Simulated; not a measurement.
# S4Na2Co2, r2SCAN: a self-consistent calculation at fixed positions

Program: an electronic-structure code (development build), plane waves with its own PAW datasets. The cell is a known structure type with other elements put in, at an estimated volume. It was generated, and needn't be a real material.

## Input

Lengths are in Å, energies in eV and positions fractional. Keys for the starting density, mixing and convergence are left out.

```yaml
crystal:
  lattice:
    - [0.0, 0.0, 5.35990278]
    - [6.20359155, 0.0, 0.0]
    - [3.10179528, 5.37479159, -2.67995139]
  atoms:
    - { symbol: S, position: [0.865, 0.085, 0.23] }
    - { symbol: S, position: [0.635, 0.915, 0.77] }
    - { symbol: S, position: [0.135, 0.315, 0.77] }
    - { symbol: S, position: [0.365, 0.685, 0.23] }
    - { symbol: Na, position: [0.28, 0.72, 0.56] }
    - { symbol: Na, position: [0.72, 0.28, 0.44] }
    - { symbol: Co, position: [0.0, 0.0, 0.0] }
    - { symbol: Co, position: [0.5, 0.0, 0.0] }
kpoints:
  mp_grid: { grid: [4, 4, 4], shift: [0.0, 0.0, 0.0] }
magnetization:
  spin_polarized: false
scf:
  occupations: { method: fermi_dirac }
  lower_state_search: "off"
hamiltonian:
  pseudopotentials: { kind: paw }
  xc: r2scan
basis:
  ecutwfc: 500
```

## Result

- Free energy: -16867.2666 eV per cell, -2108.4083 eV per atom (its zero depends on the PAW datasets)
- Energy extrapolated to zero smearing: -16867.1687 eV per cell
- Valence electrons: 76
- k-points at the start of the run: 18
- Spin: not polarised

Electrons near each atom are the smooth valence density's integral over a sphere (radii in Å: S 1.32, Na 1.40, Co 1.39). The spheres may overlap, only waves up to 11 Å⁻¹ are summed, and the values aren't ionic charges.

| Atom | Electrons |
|---|---|
| S 1 | 5.40 |
| S 2 | 5.40 |
| S 3 | 5.40 |
| S 4 | 5.40 |
| Na 5 | 8.48 |
| Na 6 | 8.48 |
| Co 7 | 17.04 |
| Co 8 | 17.01 |

Long-wave Fourier components of the smooth valence density, as its integral over the cell times exp(-iG·r), in electrons:

| h k l | d, Å | Re | Im |
|---|---|---|---|
| 0 0 1 | 5.375 | 18.1 | 0.00 |
| 0 1 0 | 5.373 | 31.8 | 0.00 |
| 0 1 1 | 5.373 | 31.8 | 0.00 |
| 1 0 0 | 4.797 | -2.84 | 0.00 |
| 1 0 -1 | 4.797 | -2.84 | 0.00 |
| 1 1 0 | 4.056 | 14.7 | 0.00 |
| 1 -1 -1 | 4.056 | 14.7 | 0.00 |
| 1 1 1 | 3.237 | -12.7 | -11.2 |
| 1 1 -1 | 3.237 | -12.7 | 11.2 |
| 1 -1 0 | 3.237 | -12.7 | 11.2 |
| 1 -1 -2 | 3.237 | -12.7 | -11.2 |
| 0 1 2 | 3.103 | 30.5 | 0.00 |
| 0 1 -1 | 3.103 | 30.5 | 0.00 |
| 0 2 1 | 3.102 | 30.2 | 0.00 |

This state isn't known to be the ground state.
